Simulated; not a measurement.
# Ba4Bi4Zn2, r2SCAN with spin-orbit coupling: a self-consistent calculation at fixed positions

Program: an electronic-structure code (development build), plane waves with its own PAW datasets. The cell is strained, with displaced atoms. It was generated, and needn't be a real material.

## Input

Lengths are in Å, energies in eV and positions fractional. Keys for the starting density, mixing and convergence are left out.

```yaml
crystal:
  lattice:
    - [-0.000164, 0.061608, 7.253303]
    - [7.362857, -3.637276, 3.594852]
    - [7.347538, 3.606812, -3.595183]
  atoms:
    - { symbol: Ba, position: [0.34429, 0.035698, 0.689223] }
    - { symbol: Ba, position: [0.678948, 0.954031, 0.359075] }
    - { symbol: Ba, position: [0.231702, 0.608861, 0.075962] }
    - { symbol: Ba, position: [0.7581, 0.382887, 0.902223] }
    - { symbol: Bi, position: [0.255343, 0.840938, 0.381042] }
    - { symbol: Bi, position: [0.752728, 0.166984, 0.599016] }
    - { symbol: Bi, position: [0.229569, 0.414971, 0.833028] }
    - { symbol: Bi, position: [0.799907, 0.576488, 0.189157] }
    - { symbol: Zn, position: [0.253339, 0.496908, 0.513233] }
    - { symbol: Zn, position: [0.759148, 0.504651, 0.491734] }
kpoints:
  mp_grid: { grid: [4, 3, 3], shift: [0.0, 0.0, 0.0] }
magnetization:
  noncollinear: true
  spin_orbit: true
scf:
  occupations: { method: fermi_dirac }
hamiltonian:
  pseudopotentials: { kind: paw_fr }
  xc: r2scan
basis:
  ecutwfc: 500
```

## Result

- Free energy: -79968.9306 eV per cell, -7996.8931 eV per atom (its zero depends on the PAW datasets)
- Energy extrapolated to zero smearing: -79968.9011 eV per cell
- Valence electrons: 124
- k-points at the start of the run: 19
- Spin: spinor wavefunctions, with every site's spin moment under 0.01 μB

Electrons near each atom are the smooth valence density's integral over a sphere (radii in Å: Ba 1.40, Bi 1.40, Zn 1.40). The spheres may overlap, only waves up to 11 Å⁻¹ are summed, and the values aren't ionic charges.

| Atom | Electrons |
|---|---|
| Ba 1 | 7.32 |
| Ba 2 | 7.33 |
| Ba 3 | 7.35 |
| Ba 4 | 7.35 |
| Bi 5 | 12.97 |
| Bi 6 | 13.00 |
| Bi 7 | 13.04 |
| Bi 8 | 13.03 |
| Zn 9 | 11.07 |
| Zn 10 | 11.08 |

Long-wave Fourier components of the smooth valence density, as its integral over the cell times exp(-iG·r), in electrons:

| h k l | d, Å | Re | Im |
|---|---|---|---|
| 0 1 1 | 7.355 | 18.3 | -0.33 |
| 0 1 0 | 6.553 | -28.0 | -0.68 |
| 0 0 1 | 6.532 | -25.4 | 0.33 |
| 1 1 0 | 6.505 | 2.24 | 1.01 |
| 1 0 -1 | 6.505 | -4.21 | -1.87 |
| 1 0 0 | 5.191 | 0.02 | 0.03 |
| 1 1 -1 | 5.103 | 1.39 | 0.44 |
| 1 -1 -1 | 4.247 | 25.3 | -2.14 |
| 1 1 1 | 4.235 | -21.9 | 1.84 |
| 1 2 0 | 4.199 | 20.7 | -3.11 |
| 1 0 -2 | 4.187 | -16.6 | 3.62 |
| 0 2 1 | 4.079 | -15.3 | 0.49 |
| 0 1 2 | 4.063 | -19.6 | -0.66 |
| 1 2 1 | 4.062 | 5.39 | -4.48 |

This state isn't known to be the ground state.
